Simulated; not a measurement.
# Sb2EuMn2F2, PBE: a self-consistent calculation at fixed positions

Program: an electronic-structure code (development build), plane waves with its own PAW datasets. The cell is a crystal's, with a point defect. It was generated, and needn't be a real material.

## Input

Lengths are in Å, energies in eV and positions fractional. Keys for the starting density, mixing and convergence are left out.

```yaml
crystal:
  lattice:
    - [4.191175, 0.038115, 0.012976]
    - [0.038115, 4.225776, 0.049925]
    - [0.028395, 0.109246, 9.433396]
  atoms:
    - { symbol: Sb, position: [0.007808, 0.5124, 0.317417] }
    - { symbol: Sb, position: [0.504246, 0.007686, 0.684016] }
    - { symbol: Eu, position: [0.012811, 0.503892, 0.857947] }
    - { symbol: Mn, position: [0.01028, 0.995396, 0.49962] }
    - { symbol: Mn, position: [0.504774, 0.501102, 0.498549] }
    - { symbol: F, position: [0.491133, 0.508073, 0.002911] }
    - { symbol: F, position: [0.989046, 0.996322, 2.2e-05] }
kpoints:
  mp_grid: { grid: [4, 4, 2], shift: [0.5, 0.5, 0.0] }
magnetization:
  spin_polarized: false
scf:
  occupations: { method: fermi_dirac }
  lower_state_search: "off"
hamiltonian:
  pseudopotentials: { kind: paw }
  xc: pbe
basis:
  ecutwfc: 420
```

## Result

- Free energy: -31144.4150 eV per cell, -4449.2021 eV per atom (its zero depends on the PAW datasets)
- Energy extrapolated to zero smearing: -31143.8043 eV per cell
- Valence electrons: 91
- k-points at the start of the run: 16
- Spin: not polarised

Electrons near each atom are the smooth valence density's integral over a sphere (radii in Å: Sb 1.40, Eu 1.40, Mn 1.40, F 0.96). The spheres may overlap, only waves up to 11 Å⁻¹ are summed, and the values aren't ionic charges.

| Atom | Electrons |
|---|---|
| Sb 1 | 13.03 |
| Sb 2 | 13.20 |
| Eu 3 | 14.54 |
| Mn 4 | 14.24 |
| Mn 5 | 14.24 |
| F 6 | 6.63 |
| F 7 | 6.63 |

Long-wave Fourier components of the smooth valence density, as its integral over the cell times exp(-iG·r), in electrons:

| h k l | d, Å | Re | Im |
|---|---|---|---|
| 0 0 1 | 9.431 | -16.4 | 11.9 |
| 0 0 2 | 4.716 | 20.0 | 12.6 |
| 0 1 0 | 4.224 | -12.0 | 1.53 |
| 1 0 0 | 4.191 | 11.9 | -1.57 |
| 0 1 1 | 3.889 | -6.05 | 10.6 |
| 1 0 1 | 3.838 | 6.99 | -10.1 |
| 0 1 -1 | 3.822 | -7.95 | -10.3 |
| 1 0 -1 | 3.821 | 6.98 | 10.0 |
| 0 1 2 | 3.184 | 0.91 | -23.0 |
| 0 0 3 | 3.144 | -1.37 | 3.39 |
| 1 0 2 | 3.142 | -0.73 | 23.5 |
| 1 0 -2 | 3.123 | -3.29 | -23.4 |
| 0 1 -2 | 3.111 | 3.09 | 23.8 |
| 1 1 0 | 3.002 | 4.52 | 2.59 |

This state isn't known to be the ground state.
